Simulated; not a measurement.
# Si16Ni8B, r2SCAN: a self-consistent calculation at fixed positions

Program: an electronic-structure code (development build), plane waves with its own PAW datasets. The cell is a crystal's, with a point defect. It was generated, and needn't be a real material.

## Input

Lengths are in Å, energies in eV and positions fractional. Keys for the starting density, mixing and convergence are left out.

```yaml
crystal:
  lattice:
    - [-5.442497, 2.712954, 2.771467]
    - [2.706077, -2.441373, 5.241009]
    - [5.536988, 5.412454, 0.202436]
  atoms:
    - { symbol: Si, position: [0.131264, 0.189018, 0.285533] }
    - { symbol: Si, position: [0.127279, 0.18895, 0.785077] }
    - { symbol: Si, position: [0.139108, 0.670348, 0.030359] }
    - { symbol: Si, position: [0.125835, 0.680559, 0.532954] }
    - { symbol: Si, position: [0.615659, 0.937692, 0.400228] }
    - { symbol: Si, position: [0.634682, 0.942246, 0.902409] }
    - { symbol: Si, position: [0.628924, 0.459256, 0.650937] }
    - { symbol: Si, position: [0.615124, 0.448759, 0.151855] }
    - { symbol: Si, position: [0.373033, 0.568793, 0.835569] }
    - { symbol: Si, position: [0.372204, 0.558901, 0.335776] }
    - { symbol: Si, position: [0.371653, 0.055639, 0.094729] }
    - { symbol: Si, position: [0.375217, 0.054109, 0.594297] }
    - { symbol: Si, position: [0.859369, 0.314067, 0.457996] }
    - { symbol: Si, position: [0.874893, 0.310897, 0.985224] }
    - { symbol: Si, position: [0.885205, 0.830661, 0.214063] }
    - { symbol: Si, position: [0.872015, 0.811838, 0.729721] }
    - { symbol: Ni, position: [0.014456, 0.01096, 0.002059] }
    - { symbol: Ni, position: [0.998314, 0.98964, 0.509106] }
    - { symbol: Ni, position: [0.983982, 0.494022, 0.769355] }
    - { symbol: Ni, position: [0.000703, 0.497832, 0.245351] }
    - { symbol: Ni, position: [0.5021, 0.739939, 0.133369] }
    - { symbol: Ni, position: [0.488653, 0.711787, 0.621035] }
    - { symbol: Ni, position: [0.526485, 0.250372, 0.367229] }
    - { symbol: Ni, position: [0.510934, 0.255755, 0.861569] }
    - { symbol: B, position: [0.74033, 0.091631, 0.150454] }
kpoints:
  mp_grid: { grid: [3, 3, 3], shift: [0.5, 0.0, 0.0] }
magnetization:
  spin_polarized: false
scf:
  occupations: { method: fermi_dirac, width: 0.0758 }
  lower_state_search: "off"
hamiltonian:
  pseudopotentials: { kind: paw }
  xc: r2scan
basis:
  ecutwfc: 500
```

## Result

- Free energy: -57144.7577 eV per cell, -2285.7903 eV per atom (its zero depends on the PAW datasets)
- Energy extrapolated to zero smearing: -57144.6799 eV per cell
- Valence electrons: 211
- k-points at the start of the run: 14
- Spin: not polarised

Electrons near each atom are the smooth valence density's integral over a sphere (radii in Å: Si 1.40, Ni 1.38, B 1.15). The spheres may overlap, only waves up to 11 Å⁻¹ are summed, and the values aren't ionic charges.

| Atom | Electrons |
|---|---|
| Si 1 | 3.71 |
| Si 2 | 3.66 |
| Si 3 | 3.77 |
| Si 4 | 3.64 |
| Si 5 | 3.79 |
| Si 6 | 3.83 |
| Si 7 | 4.15 |
| Si 8 | 3.93 |
| Si 9 | 3.81 |
| Si 10 | 3.84 |
| Si 11 | 3.74 |
| Si 12 | 3.54 |
| Si 13 | 3.79 |
| Si 14 | 4.06 |
| Si 15 | 3.88 |
| Si 16 | 3.71 |
| Ni 17 | 18.71 |
| Ni 18 | 18.49 |
| Ni 19 | 18.62 |
| Ni 20 | 18.65 |
| Ni 21 | 18.77 |
| Ni 22 | 18.84 |
| Ni 23 | 18.76 |
| Ni 24 | 18.52 |
| B 25 | 2.98 |

Long-wave Fourier components of the smooth valence density, as its integral over the cell times exp(-iG·r), in electrons:

| h k l | d, Å | Re | Im |
|---|---|---|---|
| 0 0 1 | 7.418 | 3.12 | -2.49 |
| 1 0 0 | 6.328 | -0.37 | 5.38 |
| 0 1 0 | 6.301 | -3.92 | -2.36 |
| 1 0 -1 | 5.670 | 1.85 | -1.25 |
| 1 -1 0 | 4.843 | -0.48 | 0.52 |
| 0 1 1 | 4.831 | 0.60 | -6.17 |
| 0 1 -1 | 4.774 | 0.46 | -0.08 |
| 1 -1 -1 | 4.552 | -6.86 | -3.06 |
| 1 0 1 | 4.257 | 5.64 | 0.61 |
| 1 1 0 | 4.163 | 10.9 | -1.58 |
| 1 1 -1 | 3.943 | -6.69 | -4.19 |
| 0 0 2 | 3.709 | -5.38 | -1.30 |
| 1 -1 1 | 3.692 | 1.59 | 5.46 |
| 1 0 -2 | 3.686 | 8.46 | -4.66 |

This state isn't known to be the ground state.
